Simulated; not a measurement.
# Mn2Li2O4, r2SCAN +U: a self-consistent calculation at fixed positions

Program: an electronic-structure code (development build), plane waves with its own PAW datasets. The cell matches entry 1513956 of the Crystallography Open Database, at 1.013 times its volume per atom.

## Input

Lengths are in Å, energies in eV and positions fractional. Keys for the starting density, mixing and convergence are left out.

```yaml
crystal:
  lattice:
    - [2.81672842, 0.0, 0.0]
    - [0.0, 5.78107148, 0.0]
    - [0.0, 0.0, 4.59111669]
  atoms:
    - { symbol: Mn, position: [0.25, 0.6347, 0.25], spin: 4.5 }
    - { symbol: Mn, position: [0.75, 0.3653, 0.75], spin: -4.5 }
    - { symbol: Li, position: [0.25, 0.126, 0.25] }
    - { symbol: Li, position: [0.75, 0.874, 0.75] }
    - { symbol: O, position: [0.25, 0.144, 0.75] }
    - { symbol: O, position: [0.75, 0.856, 0.25] }
    - { symbol: O, position: [0.25, 0.602, 0.75] }
    - { symbol: O, position: [0.75, 0.398, 0.25] }
kpoints:
  mp_grid: { grid: [6, 3, 4], shift: [0.5, 0.0, 0.0] }
magnetization:
  spin_polarized: true
scf:
  occupations: { method: fermi_dirac }
hamiltonian:
  pseudopotentials: { kind: paw }
  xc: r2scan
  hubbard:
    projectors: all-electron-ortho-atomic
    sites: [{ species: Mn, l: d, u_eff: 1.73 }]
basis:
  ecutwfc: 500
```

## Result

- Free energy: -10498.0559 eV per cell, -1312.2570 eV per atom (its zero depends on the PAW datasets)
- Energy extrapolated to zero smearing: -10498.0556 eV per cell
- Valence electrons: 60
- k-points at the start of the run: 18
- Spin: collinear
- Total spin moment of the cell: about 0.0 μB

Electrons near each atom are the smooth valence density's integral over a sphere (radii in Å: Mn 1.40, Li 1.40, O 0.95). The spheres may overlap, only waves up to 11 Å⁻¹ are summed, and the values aren't ionic charges. The spin moments are the program's own, from other spheres that don't overlap.

| Atom | Electrons | Spin moment, μB |
|---|---|---|
| Mn 1 | 15.05 | 3.30 |
| Mn 2 | 15.05 | -3.30 |
| Li 3 | 3.18 | 0.00 |
| Li 4 | 3.18 | 0.00 |
| O 5 | 5.77 | -0.02 |
| O 6 | 5.77 | 0.02 |
| O 7 | 5.77 | 0.09 |
| O 8 | 5.77 | -0.09 |

Long-wave Fourier components of the smooth valence density, as its integral over the cell times exp(-iG·r), in electrons:

| h k l | d, Å | Re | Im |
|---|---|---|---|
| 0 1 0 | 5.781 | -16.0 | 0.00 |
| 0 1 1 | 3.595 | 15.8 | 0.00 |
| 0 1 -1 | 3.595 | -15.8 | 0.00 |
| 0 2 0 | 2.890 | -2.06 | 0.00 |
| 1 1 0 | 2.532 | 9.79 | 0.00 |
| 1 -1 0 | 2.532 | -9.79 | 0.00 |
| 0 2 1 | 2.446 | -6.21 | 0.00 |
| 0 2 -1 | 2.446 | 6.21 | 0.00 |
| 1 0 1 | 2.401 | -5.76 | 0.00 |
| 1 0 -1 | 2.401 | 5.76 | 0.00 |
| 0 0 2 | 2.296 | -34.6 | 0.00 |
| 1 1 1 | 2.217 | 7.46 | 0.00 |
| 1 1 -1 | 2.217 | -7.46 | 0.00 |
| 1 -1 1 | 2.217 | 7.46 | 0.00 |

This state isn't known to be the ground state.
